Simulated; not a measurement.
# YCl5LiCs2, PBE: a self-consistent calculation at fixed positions

Program: an electronic-structure code (development build), plane waves with its own PAW datasets. The cell is a crystal's, with a point defect. It was generated, and needn't be a real material.

## Input

Lengths are in Å, energies in eV and positions fractional. Keys for the starting density, mixing and convergence are left out.

```yaml
crystal:
  lattice:
    - [0.1824, 5.129183, 5.379993]
    - [5.871189, -0.040824, 5.603217]
    - [5.622021, 5.103239, 0.208343]
  atoms:
    - { symbol: "Y", position: [0.98619, 0.008807, 0.003564] }
    - { symbol: Cl, position: [0.73112, 0.266288, 0.253437] }
    - { symbol: Cl, position: [0.251253, 0.7483, 0.257578] }
    - { symbol: Cl, position: [0.24317, 0.752794, 0.761373] }
    - { symbol: Cl, position: [0.236776, 0.23834, 0.752218] }
    - { symbol: Cl, position: [0.753792, 0.754792, 0.245684] }
    - { symbol: Li, position: [0.505353, 0.48973, 0.482312] }
    - { symbol: Cs, position: [0.243793, 0.252289, 0.248303] }
    - { symbol: Cs, position: [0.729691, 0.764595, 0.741514] }
kpoints:
  mp_grid: { grid: [3, 3, 3], shift: [0.5, 0.0, 0.5] }
magnetization:
  spin_polarized: false
scf:
  occupations: { method: methfessel_paxton, width: 0.0332 }
  lower_state_search: "off"
hamiltonian:
  pseudopotentials: { kind: paw }
  xc: pbe
basis:
  ecutwfc: 420
```

## Result

- Free energy: -20809.0370 eV per cell, -2312.1152 eV per atom (its zero depends on the PAW datasets)
- Energy extrapolated to zero smearing: -20809.0365 eV per cell
- Valence electrons: 67
- k-points at the start of the run: 14
- Spin: not polarised

Electrons near each atom are the smooth valence density's integral over a sphere (radii in Å: Y 1.40, Cl 1.28, Li 1.40, Cs 1.40). The spheres may overlap, only waves up to 11 Å⁻¹ are summed, and the values aren't ionic charges.

| Atom | Electrons |
|---|---|
| Y 1 | 8.73 |
| Cl 2 | 6.21 |
| Cl 3 | 6.24 |
| Cl 4 | 6.20 |
| Cl 5 | 6.24 |
| Cl 6 | 6.23 |
| Li 7 | 2.40 |
| Cs 8 | 6.68 |
| Cs 9 | 6.68 |

Long-wave Fourier components of the smooth valence density, as its integral over the cell times exp(-iG·r), in electrons:

| h k l | d, Å | Re | Im |
|---|---|---|---|
| 0 1 0 | 6.396 | 6.91 | 5.47 |
| 1 1 1 | 6.332 | 7.72 | -6.18 |
| 1 0 0 | 6.075 | 5.73 | -5.22 |
| 0 0 1 | 6.037 | 6.19 | -6.41 |
| 0 1 1 | 5.642 | 3.97 | 1.42 |
| 1 1 0 | 5.375 | 4.16 | -0.38 |
| 1 0 1 | 5.136 | 15.2 | 0.45 |
| 1 2 1 | 4.053 | 3.72 | 0.12 |
| 1 -1 0 | 3.821 | 12.5 | 0.74 |
| 1 1 2 | 3.775 | 12.3 | 2.95 |
| 1 0 -1 | 3.748 | 3.30 | -0.37 |
| 0 1 -1 | 3.717 | 12.2 | -1.56 |
| 2 1 1 | 3.710 | 12.1 | 1.98 |
| 0 2 1 | 3.445 | 4.98 | 2.91 |

This state isn't known to be the ground state.
